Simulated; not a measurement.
# F6PtZn, PBEsol: a self-consistent calculation at fixed positions

Program: an electronic-structure code (development build), plane waves with its own PAW datasets. The cell is a slab in vacuum. It was generated, and needn't be a real material.

## Input

Lengths are in Å, energies in eV and positions fractional. Keys for the starting density, mixing and convergence are left out.

```yaml
crystal:
  lattice:
    - [5.387621, 0.0, 0.0]
    - [-0.007163, 4.940874, 0.0]
    - [0.0, 0.0, 19.64244555]
  atoms:
    - { symbol: F, position: [0.403705, 0.234615, 0.56726366] }
    - { symbol: F, position: [0.694883, 0.154726, 0.44140544] }
    - { symbol: F, position: [0.594008, 0.687932, 0.48836716] }
    - { symbol: F, position: [0.914798, 0.971657, 0.54861527] }
    - { symbol: F, position: [0.073947, 0.516479, 0.49181983] }
    - { symbol: F, position: [0.143383, 0.028711, 0.43273634] }
    - { symbol: Pt, position: [0.88784, 0.853381, 0.46390902] }
    - { symbol: Zn, position: [0.340523, 0.346463, 0.47740536] }
kpoints:
  mp_grid: { grid: [4, 4, 1], shift: [0.0, 0.0, 0.0] }
magnetization:
  spin_polarized: false
scf:
  occupations: { method: fermi_dirac }
  lower_state_search: "off"
hamiltonian:
  pseudopotentials: { kind: paw }
  xc: pbesol
efield:
  axis: 3
  dipole_correction: true
basis:
  ecutwfc: 420
```

## Result

- Free energy: -20459.1124 eV per cell, -2557.3891 eV per atom (its zero depends on the PAW datasets)
- Energy extrapolated to zero smearing: -20459.0759 eV per cell
- Valence electrons: 72
- k-points at the start of the run: 10
- Spin: not polarised

Electrons near each atom are the smooth valence density's integral over a sphere (radii in Å: F 0.96, Pt 1.40, Zn 1.40). The spheres may overlap, only waves up to 11 Å⁻¹ are summed, and the values aren't ionic charges.

| Atom | Electrons |
|---|---|
| F 1 | 6.60 |
| F 2 | 6.73 |
| F 3 | 6.76 |
| F 4 | 6.70 |
| F 5 | 6.78 |
| F 6 | 6.89 |
| Pt 7 | 18.35 |
| Zn 8 | 12.11 |

Long-wave Fourier components of the smooth valence density, as its integral over the cell times exp(-iG·r), in electrons:

| h k l | d, Å | Re | Im |
|---|---|---|---|
| 0 0 1 | 19.642 | -68.7 | -6.74 |
| 0 0 2 | 9.821 | 59.5 | 12.7 |
| 0 0 3 | 6.548 | -46.1 | -17.3 |
| 1 0 0 | 5.388 | 7.98 | 2.19 |
| 1 0 1 | 5.196 | -5.98 | -5.25 |
| 1 0 -1 | 5.196 | -9.38 | 0.86 |
| 0 1 0 | 4.941 | 11.0 | -2.16 |
| 0 0 4 | 4.911 | 30.9 | 20.1 |
| 0 1 1 | 4.792 | -7.84 | -0.99 |
| 0 1 -1 | 4.792 | -11.3 | 3.83 |
| 1 0 2 | 4.724 | 3.72 | 7.58 |
| 1 0 -2 | 4.724 | 9.90 | -3.23 |
| 0 1 2 | 4.414 | 2.49 | 4.75 |
| 0 1 -2 | 4.414 | 8.84 | -3.58 |

This state isn't known to be the ground state.
